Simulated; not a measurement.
# Sm2P3Cu2, PBE +U: a self-consistent calculation at fixed positions

Program: an electronic-structure code (development build), plane waves with its own PAW datasets. The cell is a crystal's, with a point defect. It was generated, and needn't be a real material.

## Input

Lengths are in Å, energies in eV and positions fractional. Keys for the starting density, mixing and convergence are left out.

```yaml
crystal:
  lattice:
    - [0.000374, 3.868931, 0.002821]
    - [3.851483, 0.000374, 0.001166]
    - [1.922978, 1.927512, -9.803596]
  atoms:
    - { symbol: Sm, position: [0.154195, 0.165606, 0.758617], spin: 5.0 }
    - { symbol: Sm, position: [0.913518, 0.876419, 0.231722], spin: -5.0 }
    - { symbol: P, position: [0.64359, 0.677062, 0.653748] }
    - { symbol: Cu, position: [0.755759, 0.28826, 0.49312], spin: 1.0 }
    - { symbol: Cu, position: [0.300187, 0.730271, 0.517595], spin: -1.0 }
    - { symbol: P, position: [0.518579, 0.039068, 0.991813] }
    - { symbol: P, position: [0.948944, 0.468293, 0.007762] }
kpoints:
  mp_grid: { grid: [5, 5, 2], shift: [0.5, 0.5, 0.5] }
magnetization:
  spin_polarized: true
scf:
  occupations: { method: cold, width: 0.1477 }
hamiltonian:
  pseudopotentials: { kind: paw }
  xc: pbe
  hubbard:
    projectors: atomic
    sites:
      - { species: Cu, l: d, u_eff: 5.12 }
      - { species: Sm, l: f, u_eff: 6.06 }
basis:
  ecutwfc: 420
```

## Result

- Free energy: -32006.9640 eV per cell, -4572.4234 eV per atom (its zero depends on the PAW datasets)
- Energy extrapolated to zero smearing: -32006.9658 eV per cell
- Valence electrons: 85
- k-points at the start of the run: 25
- Spin: collinear
- Total spin moment of the cell: about -1.0 μB

Electrons near each atom are the smooth valence density's integral over a sphere (radii in Å: Sm 1.40, P 1.39, Cu 1.40). The spheres may overlap, only waves up to 11 Å⁻¹ are summed, and the values aren't ionic charges. The spin moments are the program's own, from other spheres that don't overlap.

| Atom | Electrons | Spin moment, μB |
|---|---|---|
| Sm 1 | 13.69 | 5.06 |
| Sm 2 | 13.83 | -5.85 |
| P 3 | 4.93 | -0.04 |
| Cu 4 | 18.51 | -0.01 |
| Cu 5 | 18.78 | -0.01 |
| P 6 | 4.40 | 0.00 |
| P 7 | 4.42 | 0.01 |

Long-wave Fourier components of the smooth valence density, as its integral over the cell times exp(-iG·r), in electrons:

| h k l | d, Å | Re | Im |
|---|---|---|---|
| 0 0 1 | 9.806 | -27.8 | 5.09 |
| 0 0 2 | 4.903 | 15.1 | -6.98 |
| 1 0 0 | 3.797 | 8.82 | 0.90 |
| 1 0 1 | 3.795 | 21.3 | -6.14 |
| 0 1 0 | 3.780 | 5.81 | -0.05 |
| 0 1 1 | 3.779 | 19.5 | -5.40 |
| 1 0 -1 | 3.332 | -7.48 | 4.19 |
| 1 0 2 | 3.327 | -17.9 | 4.76 |
| 0 1 -1 | 3.319 | -3.76 | 0.84 |
| 0 1 2 | 3.317 | -7.65 | 0.17 |
| 0 0 3 | 3.268 | -28.0 | 3.07 |
| 1 0 -2 | 2.756 | -13.3 | 2.99 |
| 1 0 3 | 2.752 | -4.83 | 0.09 |
| 0 1 -2 | 2.749 | -21.8 | 0.01 |

This state isn't known to be the ground state. An open f shell has many self-consistent states, and a run often ends in a higher one.
